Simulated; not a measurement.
# CdTiO3, a composed functional: a self-consistent calculation at fixed positions

Program: an electronic-structure code (development build), plane waves with its own PAW datasets. The cell is strained, with displaced atoms. It was generated, and needn't be a real material.

## Input

Lengths are in Å, energies in eV and positions fractional. Keys for the starting density, mixing and convergence are left out.

```yaml
crystal:
  lattice:
    - [3.642607, -0.075607, 0.100373]
    - [-0.075607, 3.769377, -0.00528]
    - [0.100373, -0.00528, 3.699926]
  atoms:
    - { symbol: Cd, position: [0.981886, 0.01981, 0.0375], spin: 0.0 }
    - { symbol: Ti, position: [0.509685, 0.514067, 0.478139], spin: 1.0 }
    - { symbol: O, position: [0.008233, 0.937904, 0.503323], spin: 0.0 }
    - { symbol: O, position: [0.435326, 0.032783, 0.963586], spin: 0.0 }
    - { symbol: O, position: [0.990403, 0.491169, 0.0512], spin: 0.0 }
kpoints:
  mp_grid: { grid: [3, 3, 3], shift: [0, 0, 0] }
magnetization:
  spin_polarized: true
scf:
  occupations: { method: fermi_dirac }
hamiltonian:
  pseudopotentials: { kind: paw }
  xc: { preset: r2scan0, exx: 0.228 }
basis:
  ecutwfc: 500
```

## Result

The hybrid ran on the mesh above. Its free energy and density were then corrected to a 5×5×5 mesh, by adding the change that an r2SCAN run showed between the two meshes.

- Free energy: -12466.0217 eV per cell, -2493.2043 eV per atom (its zero depends on the PAW datasets)
- Valence electrons: 50
- k-points at the start of the run: 14
- Spin: collinear
- Total spin moment of the cell: about 1.3 μB

Electrons near each atom are the smooth valence density's integral over a sphere (radii in Å: Cd 1.40, Ti 1.40, O 0.95). The spheres may overlap, only waves up to 11 Å⁻¹ are summed, and the values aren't ionic charges. The spin moments are the program's own, from other spheres that don't overlap.

| Atom | Electrons | Spin moment, μB |
|---|---|---|
| Cd 1 | 21.47 | -0.12 |
| Ti 2 | 10.35 | 1.32 |
| O 3 | 5.91 | -0.19 |
| O 4 | 5.99 | 0.02 |
| O 5 | 5.91 | -0.16 |

Long-wave Fourier components of the smooth valence density, as the integral over the cell of the density times exp(-iG·r), in electrons:

| h k l | d, Å | Re | Im |
|---|---|---|---|
| 0 1 0 | 3.767 | 11.4 | -0.50 |
| 0 0 1 | 3.696 | 11.1 | -5.00 |
| 1 0 0 | 3.636 | 12.1 | 0.31 |
| 1 -1 0 | 2.671 | 14.6 | -1.12 |
| 1 0 1 | 2.666 | 15.2 | -4.21 |
| 0 1 -1 | 2.640 | 14.5 | -5.10 |
| 0 1 1 | 2.637 | 14.1 | -4.27 |
| 1 1 0 | 2.565 | 14.0 | -0.97 |
| 1 0 -1 | 2.524 | 12.9 | 3.72 |
| 1 -1 1 | 2.208 | -3.74 | -0.80 |
| 1 1 1 | 2.145 | -5.06 | -4.13 |
| 1 -1 -1 | 2.124 | -5.60 | 4.16 |
| 1 1 -1 | 2.071 | -4.59 | 1.23 |
| 0 2 0 | 1.883 | 20.2 | -1.77 |

This state isn't known to be the ground state. The atoms' spin moments are those before the correction to the finer mesh. A hybrid can settle in a wrong state on a partly filled d or f shell, so these values are doubtful.
